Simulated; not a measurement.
# Rh2N, PBE: a self-consistent calculation at fixed positions

Program: an electronic-structure code (development build), plane waves with its own PAW datasets. The cell is a known structure type with other elements put in, at an estimated volume. It was generated, and needn't be a real material.

## Input

Lengths are in Å, energies in eV and positions fractional. Keys for the starting density, mixing and convergence are left out.

```yaml
crystal:
  lattice:
    - [1.496115, 2.591347, 0.0]
    - [-1.496115, 2.591347, 0.0]
    - [-1.496115, 0.86378, 5.217078]
  atoms:
    - { symbol: Rh, position: [0.26631, 0.46738, 0.79893] }
    - { symbol: Rh, position: [0.73369, 0.53262, 0.20107] }
    - { symbol: "N", position: [0.0, 0.0, 0.9999] }
kpoints:
  mp_grid: { grid: [7, 7, 4], shift: [0.0, 0.0, 0.0] }
magnetization:
  spin_polarized: false
scf:
  occupations: { method: cold, width: 0.0121 }
  lower_state_search: "off"
hamiltonian:
  pseudopotentials: { kind: paw }
  xc: pbe
basis:
  ecutwfc: 420
```

## Result

- Free energy: -13187.0863 eV per cell, -4395.6954 eV per atom (its zero depends on the PAW datasets)
- Energy extrapolated to zero smearing: -13187.0863 eV per cell
- Valence electrons: 39
- k-points at the start of the run: 60
- Spin: not polarised

Electrons near each atom are the smooth valence density's integral over a sphere (radii in Å: Rh 1.40, N 1.02). The spheres may overlap, only waves up to 11 Å⁻¹ are summed, and the values aren't ionic charges.

| Atom | Electrons |
|---|---|
| Rh 1 | 16.58 |
| Rh 2 | 16.58 |
| N 3 | 5.12 |

Long-wave Fourier components of the smooth valence density, as its integral over the cell times exp(-iG·r), in electrons:

| h k l | d, Å | Re | Im |
|---|---|---|---|
| 0 0 1 | 5.217 | 12.9 | 0.00 |
| 0 0 2 | 2.608 | -12.3 | 0.00 |
| 1 0 0 | 2.557 | 0.93 | 0.00 |
| 1 1 0 | 2.557 | 0.93 | 0.00 |
| 0 1 1 | 2.557 | 0.93 | 0.00 |
| 0 1 0 | 2.460 | -14.6 | 0.00 |
| 1 0 -1 | 2.460 | -14.6 | 0.00 |
| 1 1 1 | 2.460 | -14.6 | 0.00 |
| 1 0 1 | 2.160 | 16.0 | 0.00 |
| 1 1 -1 | 2.160 | 16.0 | 0.00 |
| 0 1 2 | 2.160 | 16.0 | 0.00 |
| 0 1 -1 | 1.996 | -4.72 | 0.00 |
| 1 0 -2 | 1.996 | -4.72 | 0.00 |
| 1 1 2 | 1.996 | -4.72 | 0.00 |

This state isn't known to be the ground state.
